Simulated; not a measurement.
# SO, a composed functional: a self-consistent calculation at fixed positions

Program: an electronic-structure code (development build), plane waves with its own PAW datasets. The system is an isolated atom, molecule or cluster in a periodic box.

## Input

Lengths are in Å, energies in eV and positions fractional. Keys for the starting density, mixing and convergence are left out.

```yaml
crystal:
  lattice:
    - [9.858225, 0.0, 0.0]
    - [0.0, 11.501279, 0.0]
    - [0.0, 0.0, 10.872005]
  atoms:
    - { symbol: S, position: [0.790631, 0.138121, 0.373145] }
    - { symbol: O, position: [0.778229, 0.068781, 0.193562] }
kpoints:
  mp_grid: { grid: [1, 1, 1], shift: [0.0, 0.0, 0.0] }
magnetization:
  spin_polarized: false
scf:
  occupations: { method: methfessel_paxton, width: 0.0647 }
  lower_state_search: "off"
hamiltonian:
  pseudopotentials: { kind: paw }
  xc: { exchange: { b88: 0.78, rpw86: 0.22 }, correlation: pbe }
basis:
  ecutwfc: 420
```

## Result

- Free energy: -1471.2014 eV per cell, -735.6007 eV per atom (its zero depends on the PAW datasets)
- Energy extrapolated to zero smearing: -1471.1923 eV per cell
- Valence electrons: 12
- k-points at the start of the run: 1
- Spin: not polarised

Electrons near each atom are the smooth valence density's integral over a sphere (radii in Å: S 1.32, O 0.95). The spheres may overlap, only waves up to 11 Å⁻¹ are summed, and the values aren't ionic charges.

| Atom | Electrons |
|---|---|
| S 1 | 4.71 |
| O 2 | 5.16 |

Long-wave Fourier components of the smooth valence density, as its integral over the cell times exp(-iG·r), in electrons:

| h k l | d, Å | Re | Im |
|---|---|---|---|
| 0 1 0 | 11.501 | 9.00 | -6.69 |
| 0 0 1 | 10.872 | -1.71 | -9.55 |
| 1 0 0 | 9.858 | 2.40 | 11.0 |
| 0 1 1 | 7.901 | -5.59 | -5.50 |
| 0 1 -1 | 7.901 | 4.62 | 9.20 |
| 1 1 0 | 7.485 | 7.84 | 6.93 |
| 1 -1 0 | 7.485 | -4.34 | 9.71 |
| 1 0 1 | 7.303 | 8.30 | -3.27 |
| 1 0 -1 | 7.303 | -9.34 | 0.47 |
| 1 1 1 | 6.165 | 3.97 | -5.93 |
| 1 1 -1 | 6.165 | -7.61 | 6.23 |
| 1 -1 1 | 6.165 | 9.25 | 2.48 |
| 1 -1 -1 | 6.165 | -6.50 | -4.09 |
| 0 2 0 | 5.751 | 2.86 | -8.71 |

This state isn't known to be the ground state.
